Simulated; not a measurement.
# OSH2, a composed functional: a self-consistent calculation at fixed positions

Program: an electronic-structure code (development build), plane waves with its own PAW datasets. The system is an isolated atom, molecule or cluster in a periodic box.

## Input

Lengths are in Å, energies in eV and positions fractional. Keys for the starting density, mixing and convergence are left out.

```yaml
crystal:
  lattice:
    - [9.916225, 0.0, 0.0]
    - [0.0, 8.570401, 0.0]
    - [0.0, 0.0, 9.89315]
  atoms:
    - { symbol: O, position: [0.397220121, 0.459596243, 0.465124542] }
    - { symbol: S, position: [0.497254994, 0.467673291, 0.601853398] }
    - { symbol: H, position: [0.440025129, 0.521354872, 0.398146602] }
    - { symbol: H, position: [0.602779879, 0.540403757, 0.546815495] }
kpoints:
  mp_grid: { grid: [1, 1, 1], shift: [0, 0, 0] }
magnetization:
  spin_polarized: false
scf:
  occupations: { method: fermi_dirac, width: 0.0983 }
hamiltonian:
  pseudopotentials: { kind: paw }
  xc: { preset: r2scan0, exx: 0.236 }
basis:
  ecutwfc: 500
```

## Result

- Free energy: -1504.0599 eV per cell, -376.0150 eV per atom (its zero depends on the PAW datasets)
- Valence electrons: 14
- k-points at the start of the run: 1
- Spin: not polarised

Electrons near each atom are the smooth valence density's integral over a sphere (radii in Å: O 0.95, S 1.32, H 0.66). The spheres may overlap, only waves up to 11 Å⁻¹ are summed, and the values aren't ionic charges.

| Atom | Electrons |
|---|---|
| O 1 | 5.93 |
| S 2 | 5.83 |
| H 3 | 1.10 |
| H 4 | 0.78 |

Long-wave Fourier components of the smooth valence density, as its integral over the cell times exp(-iG·r), in electrons:

| h k l | d, Å | Re | Im |
|---|---|---|---|
| 1 0 0 | 9.916 | -11.8 | -3.52 |
| 0 0 1 | 9.893 | -11.8 | 1.87 |
| 0 1 0 | 8.570 | -12.6 | -2.32 |
| 1 0 1 | 7.004 | 8.83 | 1.32 |
| 1 0 -1 | 7.004 | 10.9 | 5.18 |
| 1 1 0 | 6.484 | 9.70 | 5.22 |
| 1 -1 0 | 6.484 | 11.5 | 1.33 |
| 0 1 1 | 6.478 | 10.9 | 0.46 |
| 0 1 -1 | 6.478 | 10.5 | 3.53 |
| 1 1 1 | 5.423 | -7.35 | -2.89 |
| 1 1 -1 | 5.423 | -8.73 | -6.46 |
| 1 -1 1 | 5.423 | -8.60 | 0.05 |
| 1 -1 -1 | 5.423 | -11.0 | -2.79 |
| 2 0 0 | 4.958 | 6.61 | 5.12 |

This state isn't known to be the ground state.
